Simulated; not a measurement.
# AgF3V, revPBE: a self-consistent calculation at fixed positions

Program: an electronic-structure code (development build), plane waves with its own PAW datasets. The cell is a known structure type with other elements put in, then strained and with its atoms displaced. It was generated, and needn't be a real material.

## Input

Lengths are in Å, energies in eV and positions fractional. Keys for the starting density, mixing and convergence are left out.

```yaml
crystal:
  lattice:
    - [3.69359, -0.000111, 0.001007]
    - [-0.000111, 3.688964, 0.002464]
    - [0.001007, 0.002464, 3.699346]
  atoms:
    - { symbol: Ag, position: [0.001598, 0.003099, 0.997509] }
    - { symbol: F, position: [0.501587, 0.494772, 0.98944] }
    - { symbol: F, position: [0.991888, 0.494318, 0.500941] }
    - { symbol: F, position: [0.500953, 0.009741, 0.500235] }
    - { symbol: V, position: [0.504968, 0.49656, 0.485779] }
kpoints:
  mp_grid: { grid: [5, 5, 5], shift: [0.5, 0.5, 0.0] }
magnetization:
  spin_polarized: false
scf:
  occupations: { method: fermi_dirac }
  lower_state_search: "off"
hamiltonian:
  pseudopotentials: { kind: paw }
  xc: revpbe
basis:
  ecutwfc: 420
```

## Result

- Free energy: -12938.9882 eV per cell, -2587.7976 eV per atom (its zero depends on the PAW datasets)
- Energy extrapolated to zero smearing: -12938.9103 eV per cell
- Valence electrons: 53
- k-points at the start of the run: 63
- Spin: not polarised

Electrons near each atom are the smooth valence density's integral over a sphere (radii in Å: Ag 1.40, F 0.96, V 1.40). The spheres may overlap, only waves up to 11 Å⁻¹ are summed, and the values aren't ionic charges.

| Atom | Electrons |
|---|---|
| Ag 1 | 17.98 |
| F 2 | 6.84 |
| F 3 | 6.85 |
| F 4 | 6.85 |
| V 5 | 14.26 |

Long-wave Fourier components of the smooth valence density, as its integral over the cell times exp(-iG·r), in electrons:

| h k l | d, Å | Re | Im |
|---|---|---|---|
| 0 0 1 | 3.699 | -0.97 | -0.19 |
| 1 0 0 | 3.694 | -0.99 | 0.55 |
| 0 1 0 | 3.689 | -1.00 | -1.25 |
| 1 0 1 | 2.615 | 13.9 | -0.05 |
| 0 1 1 | 2.614 | 13.9 | 0.76 |
| 1 0 -1 | 2.613 | 13.9 | -1.13 |
| 0 1 -1 | 2.610 | 13.9 | -0.23 |
| 1 -1 0 | 2.610 | 13.9 | -0.87 |
| 1 1 0 | 2.610 | 13.9 | -0.39 |
| 1 1 1 | 2.134 | 15.7 | -0.20 |
| 1 -1 -1 | 2.133 | 15.8 | 0.71 |
| 1 -1 1 | 2.132 | 15.7 | 0.38 |
| 1 1 -1 | 2.131 | 15.7 | 0.13 |
| 0 0 2 | 1.850 | 23.7 | 1.60 |

This state isn't known to be the ground state.
